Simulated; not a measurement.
# CoS4Cu2Sn, r2SCAN: a self-consistent calculation at fixed positions

Program: an electronic-structure code (development build), plane waves with its own PAW datasets. The cell is a known structure type with other elements put in, at an estimated volume. It was generated, and needn't be a real material.

## Input

Lengths are in Å, energies in eV and positions fractional. Keys for the starting density, mixing and convergence are left out.

```yaml
crystal:
  lattice:
    - [0.0, 5.386864, 0.0]
    - [5.386864, 0.0, 0.0]
    - [2.693432, 2.693432, -5.325576]
  atoms:
    - { symbol: Co, position: [0.0, 0.0, 0.0] }
    - { symbol: S, position: [0.387, 0.387, 0.736] }
    - { symbol: S, position: [0.613, 0.123, 0.264] }
    - { symbol: S, position: [0.877, 0.877, 0.736] }
    - { symbol: S, position: [0.123, 0.613, 0.264] }
    - { symbol: Cu, position: [0.75, 0.25, 0.5] }
    - { symbol: Cu, position: [0.25, 0.75, 0.5] }
    - { symbol: Sn, position: [0.5, 0.5, 0.0] }
kpoints:
  mp_grid: { grid: [4, 4, 4], shift: [0.0, 0.0, 0.0] }
magnetization:
  spin_polarized: false
scf:
  occupations: { method: fermi_dirac, width: 0.052 }
  lower_state_search: "off"
hamiltonian:
  pseudopotentials: { kind: paw }
  xc: r2scan
basis:
  ecutwfc: 500
```

## Result

- Free energy: -28057.4212 eV per cell, -3507.1776 eV per atom (its zero depends on the PAW datasets)
- Energy extrapolated to zero smearing: -28057.3742 eV per cell
- Valence electrons: 93
- k-points at the start of the run: 13
- Spin: not polarised

Electrons near each atom are the smooth valence density's integral over a sphere (radii in Å: Co 1.39, S 1.32, Cu 1.40, Sn 1.40). The spheres may overlap, only waves up to 11 Å⁻¹ are summed, and the values aren't ionic charges.

| Atom | Electrons |
|---|---|
| Co 1 | 16.42 |
| S 2 | 5.52 |
| S 3 | 5.52 |
| S 4 | 5.52 |
| S 5 | 5.52 |
| Cu 6 | 18.83 |
| Cu 7 | 18.83 |
| Sn 8 | 12.62 |

Long-wave Fourier components of the smooth valence density, as its integral over the cell times exp(-iG·r), in electrons:

| h k l | d, Å | Re | Im |
|---|---|---|---|
| 0 0 1 | 5.326 | -9.60 | 0.00 |
| 0 1 0 | 4.807 | 3.69 | 0.00 |
| 0 1 1 | 4.807 | 3.69 | 0.00 |
| 1 0 0 | 4.807 | 3.69 | 0.00 |
| 1 0 1 | 4.807 | 3.69 | 0.00 |
| 1 1 1 | 3.809 | -8.42 | 0.00 |
| 1 -1 0 | 3.809 | -8.42 | 0.00 |
| 1 1 0 | 3.098 | 50.6 | 11.0 |
| 1 1 2 | 3.098 | 50.6 | -11.0 |
| 1 -1 1 | 3.098 | 50.6 | 11.0 |
| 1 -1 -1 | 3.098 | 50.6 | -11.0 |
| 0 1 2 | 2.964 | 4.80 | 0.00 |
| 0 1 -1 | 2.964 | 4.80 | 0.00 |
| 1 0 2 | 2.964 | 4.80 | 0.00 |

This state isn't known to be the ground state.
